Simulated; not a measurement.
# Li2Cl8Gd2, PBE: a self-consistent calculation at fixed positions

Program: an electronic-structure code (development build), plane waves with its own PAW datasets. The cell matches entry 1535276 of the Crystallography Open Database, at 0.996 times its volume per atom.

## Input

Lengths are in Å, energies in eV and positions fractional. Keys for the starting density, mixing and convergence are left out.

```yaml
crystal:
  lattice:
    - [0.0, 6.453845, 0.0]
    - [6.453845, 0.0, 0.0]
    - [3.226923, 3.226923, -6.572178]
  atoms:
    - { symbol: Li, position: [0.375, 0.125, 0.75] }
    - { symbol: Li, position: [0.625, 0.875, 0.25] }
    - { symbol: Cl, position: [0.8758, 0.6733, 0.0894] }
    - { symbol: Cl, position: [0.1733, 0.0348, 0.5894] }
    - { symbol: Cl, position: [0.5348, 0.2373, 0.0894] }
    - { symbol: Cl, position: [0.7373, 0.3758, 0.5894] }
    - { symbol: Cl, position: [0.1242, 0.3267, 0.9106] }
    - { symbol: Cl, position: [0.8267, 0.9652, 0.4106] }
    - { symbol: Cl, position: [0.4652, 0.7627, 0.9106] }
    - { symbol: Cl, position: [0.2627, 0.6242, 0.4106] }
    - { symbol: Gd, position: [0.875, 0.625, 0.75] }
    - { symbol: Gd, position: [0.125, 0.375, 0.25] }
kpoints:
  mp_grid: { grid: [3, 3, 3], shift: [0.0, 0.0, 0.0] }
magnetization:
  spin_polarized: false
scf:
  occupations: { method: fermi_dirac }
  lower_state_search: "off"
hamiltonian:
  pseudopotentials: { kind: paw }
  xc: pbe
basis:
  ecutwfc: 420
```

## Result

- Free energy: -27719.7094 eV per cell, -2309.9758 eV per atom (its zero depends on the PAW datasets)
- Energy extrapolated to zero smearing: -27718.8625 eV per cell
- Valence electrons: 98
- k-points at the start of the run: 6
- Spin: not polarised

Electrons near each atom are the smooth valence density's integral over a sphere (radii in Å: Li 1.40, Cl 1.28, Gd 1.40). The spheres may overlap, only waves up to 11 Å⁻¹ are summed, and the values aren't ionic charges.

| Atom | Electrons |
|---|---|
| Li 1 | 2.83 |
| Li 2 | 2.83 |
| Cl 3 | 6.25 |
| Cl 4 | 6.25 |
| Cl 5 | 6.25 |
| Cl 6 | 6.25 |
| Cl 7 | 6.25 |
| Cl 8 | 6.25 |
| Cl 9 | 6.25 |
| Cl 10 | 6.25 |
| Gd 11 | 15.67 |
| Gd 12 | 15.67 |

Long-wave Fourier components of the smooth valence density, as the integral over the cell of the density times exp(-iG·r), in electrons:

| h k l | d, Å | Re | Im |
|---|---|---|---|
| 0 1 0 | 5.793 | -19.0 | 0.00 |
| 0 1 1 | 5.793 | -19.0 | 0.00 |
| 1 0 0 | 5.793 | 19.0 | 0.00 |
| 1 0 1 | 5.793 | -19.0 | 0.00 |
| 1 1 0 | 3.748 | -26.6 | 0.00 |
| 1 -1 1 | 3.748 | 26.6 | 0.00 |
| 1 -1 -1 | 3.748 | -26.6 | 0.00 |
| 1 1 2 | 3.748 | 26.6 | 0.00 |
| 0 1 2 | 3.625 | 5.44 | 0.00 |
| 0 1 -1 | 3.625 | 5.44 | 0.00 |
| 1 0 2 | 3.625 | -5.44 | 0.00 |
| 1 0 -1 | 3.625 | 5.44 | 0.00 |
| 0 0 2 | 3.286 | -12.5 | 0.00 |
| 0 2 1 | 3.227 | 3.20 | 0.00 |

This state isn't known to be the ground state. Spin polarisation was switched off, and a magnetic state may lie much lower.
